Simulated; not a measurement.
# Ge3Pd3Mn3, PBE: a self-consistent calculation at fixed positions

Program: an electronic-structure code (development build), plane waves with its own PAW datasets. The cell is strained, with displaced atoms. It was generated, and needn't be a real material.

## Input

Lengths are in Å, energies in eV and positions fractional. Keys for the starting density, mixing and convergence are left out.

```yaml
crystal:
  lattice:
    - [3.354425, 5.648125, 0.026554]
    - [-3.14636, 5.527998, -0.114606]
    - [0.076055, -0.02739, 3.623464]
  atoms:
    - { symbol: Ge, position: [0.321389, 0.382544, 0.054729], spin: 0.0 }
    - { symbol: Ge, position: [0.664522, 0.687498, 0.076587], spin: 0.0 }
    - { symbol: Ge, position: [0.039422, 0.955524, 0.496447], spin: 0.0 }
    - { symbol: Pd, position: [0.271326, 0.727197, 0.012012], spin: 1.0 }
    - { symbol: Pd, position: [0.774942, 0.940062, 0.911671], spin: -1.0 }
    - { symbol: Pd, position: [0.016228, 0.253781, 0.925176], spin: 1.0 }
    - { symbol: Mn, position: [0.630557, 0.408676, 0.531246], spin: -4.5 }
    - { symbol: Mn, position: [0.409978, 0.04532, 0.565534], spin: 4.5 }
    - { symbol: Mn, position: [0.004959, 0.568933, 0.464346], spin: -4.5 }
kpoints:
  mp_grid: { grid: [3, 3, 5], shift: [0.0, 0.5, 0.5] }
magnetization:
  spin_polarized: true
scf:
  occupations: { method: fermi_dirac }
hamiltonian:
  pseudopotentials: { kind: paw }
  xc: pbe
basis:
  ecutwfc: 420
```

## Result

- Free energy: -45499.1066 eV per cell, -5055.4563 eV per atom (its zero depends on the PAW datasets)
- Energy extrapolated to zero smearing: -45499.0471 eV per cell
- Valence electrons: 141
- k-points at the start of the run: 23
- Spin: collinear
- Total spin moment of the cell: about -9.7 μB

Electrons near each atom are the smooth valence density's integral over a sphere (radii in Å: Ge 1.40, Pd 1.40, Mn 1.40). The spheres may overlap, only waves up to 11 Å⁻¹ are summed, and the values aren't ionic charges. The spin moments are the program's own, from other spheres that don't overlap.

| Atom | Electrons | Spin moment, μB |
|---|---|---|
| Ge 1 | 13.77 | 0.07 |
| Ge 2 | 13.59 | 0.07 |
| Ge 3 | 13.65 | 0.05 |
| Pd 4 | 17.99 | 0.02 |
| Pd 5 | 17.74 | -0.05 |
| Pd 6 | 17.61 | -0.10 |
| Mn 7 | 14.22 | -3.37 |
| Mn 8 | 14.34 | -3.33 |
| Mn 9 | 14.60 | -2.89 |

Long-wave Fourier components of the smooth valence density, as its integral over the cell times exp(-iG·r), in electrons:

| h k l | d, Å | Re | Im |
|---|---|---|---|
| 1 0 0 | 5.707 | 9.38 | -3.00 |
| 1 1 0 | 5.585 | -0.09 | 1.25 |
| 0 1 0 | 5.524 | -0.50 | 6.72 |
| 0 0 1 | 3.621 | 12.0 | 7.52 |
| 2 1 0 | 3.284 | 5.62 | -7.17 |
| 1 -1 0 | 3.247 | 8.21 | 3.41 |
| 1 2 0 | 3.179 | -7.27 | 7.56 |
| 1 0 1 | 3.099 | -7.59 | -0.70 |
| 0 1 -1 | 3.092 | -12.8 | -6.37 |
| 1 1 -1 | 3.061 | -2.38 | 1.10 |
| 1 0 -1 | 3.017 | 2.36 | -5.92 |
| 1 1 1 | 3.015 | 0.60 | 2.16 |
| 0 1 1 | 2.968 | 5.72 | 21.7 |
| 2 0 0 | 2.854 | 1.01 | -2.81 |

This state isn't known to be the ground state.
